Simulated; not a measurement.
# RhIn8La2, a composed functional: a self-consistent calculation at fixed positions

Program: an electronic-structure code (development build), plane waves with its own PAW datasets. The system is an isolated atom, molecule or cluster in a periodic box.

## Input

Lengths are in Å, energies in eV and positions fractional. Keys for the starting density, mixing and convergence are left out.

```yaml
crystal:
  lattice:
    - [13.681771, 0.0, 0.0]
    - [0.0, 13.371702, 0.0]
    - [0.0, 0.0, 14.529331]
  atoms:
    - { symbol: Rh, position: [0.502557377, 0.502132519, 0.500340532], spin: 1 }
    - { symbol: In, position: [0.690872311, 0.540106718, 0.494952836] }
    - { symbol: In, position: [0.309127689, 0.455234666, 0.499947742] }
    - { symbol: In, position: [0.417269256, 0.631202867, 0.398955216] }
    - { symbol: In, position: [0.52054949, 0.68370412, 0.563967348] }
    - { symbol: In, position: [0.484414201, 0.31629588, 0.445986489] }
    - { symbol: In, position: [0.585059775, 0.366670065, 0.60051809] }
    - { symbol: La, position: [0.368639874, 0.43447652, 0.291094907] }
    - { symbol: In, position: [0.586890073, 0.486732718, 0.343212357] }
    - { symbol: La, position: [0.629323541, 0.555547615, 0.708905093] }
    - { symbol: In, position: [0.415403857, 0.495407665, 0.656310656] }
kpoints:
  mp_grid: { grid: [1, 1, 1], shift: [0.0, 0.0, 0.0] }
magnetization:
  spin_polarized: true
scf:
  occupations: { method: fermi_dirac, width: 0.0172 }
hamiltonian:
  pseudopotentials: { kind: paw }
  xc: { exchange: r2scan, correlation: pbe }
basis:
  ecutwfc: 500
```

## Result

- Free energy: -63825.3198 eV per cell, -5802.3018 eV per atom (its zero depends on the PAW datasets)
- Energy extrapolated to zero smearing: -63825.3198 eV per cell
- Valence electrons: 143
- k-points at the start of the run: 1
- Spin: collinear
- Total spin moment of the cell: about 1.0 μB

Electrons near each atom are the smooth valence density's integral over a sphere (radii in Å: Rh 1.40, In 1.40, La 1.40). The spheres may overlap, only waves up to 11 Å⁻¹ are summed, and the values aren't ionic charges. The spin moments are the program's own, from other spheres that don't overlap.

| Atom | Electrons | Spin moment, μB |
|---|---|---|
| Rh 1 | 16.81 | 0.05 |
| In 2 | 11.48 | -0.02 |
| In 3 | 11.47 | -0.01 |
| In 4 | 11.50 | 0.01 |
| In 5 | 11.47 | -0.01 |
| In 6 | 11.51 | -0.01 |
| In 7 | 11.55 | 0.02 |
| La 8 | 8.23 | 0.10 |
| In 9 | 11.53 | 0.03 |
| La 10 | 8.26 | 0.10 |
| In 11 | 11.53 | 0.03 |

Long-wave Fourier components of the smooth valence density, as its integral over the cell times exp(-iG·r), in electrons:

| h k l | d, Å | Re | Im |
|---|---|---|---|
| 0 0 1 | 14.529 | -106 | 0.33 |
| 1 0 0 | 13.682 | -108 | 0.90 |
| 0 1 0 | 13.372 | -112 | -2.28 |
| 1 0 1 | 9.961 | 69.3 | -1.42 |
| 1 0 -1 | 9.961 | 91.0 | -0.08 |
| 0 1 1 | 9.839 | 76.3 | 1.37 |
| 0 1 -1 | 9.839 | 85.5 | 1.48 |
| 1 1 0 | 9.563 | 77.9 | 0.77 |
| 1 -1 0 | 9.563 | 86.0 | -2.27 |
| 1 1 1 | 7.988 | -46.2 | -0.25 |
| 1 1 -1 | 7.988 | -66.5 | -0.50 |
| 1 -1 1 | 7.988 | -58.1 | 2.13 |
| 1 -1 -1 | 7.988 | -63.5 | 0.93 |
| 0 0 2 | 7.265 | 38.8 | -0.41 |

This state isn't known to be the ground state.
